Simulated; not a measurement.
# Fe2F4, r2SCAN +U: a self-consistent calculation at fixed positions

Program: an electronic-structure code (development build), plane waves with its own PAW datasets. The cell is a known structure type with other elements put in, at an estimated volume. It was generated, and needn't be a real material.

## Input

Lengths are in Å, energies in eV and positions fractional. Keys for the starting density, mixing and convergence are left out.

```yaml
crystal:
  lattice:
    - [4.84217766, 0.0, 0.0]
    - [0.0, 4.84217766, 0.0]
    - [0.0, 0.0, 3.18301361]
  atoms:
    - { symbol: Fe, position: [0.0, 0.0, 0.0], spin: 4.0 }
    - { symbol: Fe, position: [0.5, 0.5, 0.5], spin: -4.0 }
    - { symbol: F, position: [0.304, 0.304, 0.0] }
    - { symbol: F, position: [0.696, 0.696, 0.0] }
    - { symbol: F, position: [0.804, 0.196, 0.5] }
    - { symbol: F, position: [0.196, 0.804, 0.5] }
kpoints:
  mp_grid: { grid: [4, 4, 6], shift: [0.0, 0.0, 0.0] }
magnetization:
  spin_polarized: true
scf:
  occupations: { method: fermi_dirac }
hamiltonian:
  pseudopotentials: { kind: paw }
  xc: r2scan
  hubbard:
    projectors: all-electron-ortho-atomic
    sites: [{ species: Fe, l: d, u_eff: 3.64 }]
basis:
  ecutwfc: 500
```

## Result

- Free energy: -12212.4674 eV per cell, -2035.4112 eV per atom (its zero depends on the PAW datasets)
- Energy extrapolated to zero smearing: -12212.4674 eV per cell
- Valence electrons: 60
- k-points at the start of the run: 28
- Spin: collinear
- Total spin moment of the cell: about 0.0 μB

Electrons near each atom are the smooth valence density's integral over a sphere (radii in Å: Fe 1.40, F 0.96). The spheres may overlap, only waves up to 11 Å⁻¹ are summed, and the values aren't ionic charges. The spin moments are the program's own, from other spheres that don't overlap.

| Atom | Electrons | Spin moment, μB |
|---|---|---|
| Fe 1 | 15.26 | 3.52 |
| Fe 2 | 15.26 | -3.52 |
| F 3 | 6.77 | -0.01 |
| F 4 | 6.77 | -0.01 |
| F 5 | 6.77 | 0.01 |
| F 6 | 6.77 | 0.01 |

Long-wave Fourier components of the smooth valence density, as its integral over the cell times exp(-iG·r), in electrons:

| h k l | d, Å | Re | Im |
|---|---|---|---|
| 1 1 0 | 3.424 | 26.6 | 0.00 |
| 1 -1 0 | 3.424 | 26.6 | 0.00 |
| 0 1 1 | 2.660 | 14.2 | 0.00 |
| 0 1 -1 | 2.660 | 14.2 | 0.00 |
| 1 0 1 | 2.660 | 14.2 | 0.00 |
| 1 0 -1 | 2.660 | 14.2 | 0.00 |
| 0 2 0 | 2.421 | 5.00 | 0.00 |
| 2 0 0 | 2.421 | 5.00 | 0.00 |
| 1 1 1 | 2.331 | -16.4 | 0.00 |
| 1 1 -1 | 2.331 | -16.4 | 0.00 |
| 1 -1 1 | 2.331 | 16.4 | 0.00 |
| 1 -1 -1 | 2.331 | 16.4 | 0.00 |
| 1 2 0 | 2.166 | 10.5 | 0.00 |
| 1 -2 0 | 2.166 | -10.5 | 0.00 |

This state isn't known to be the ground state.
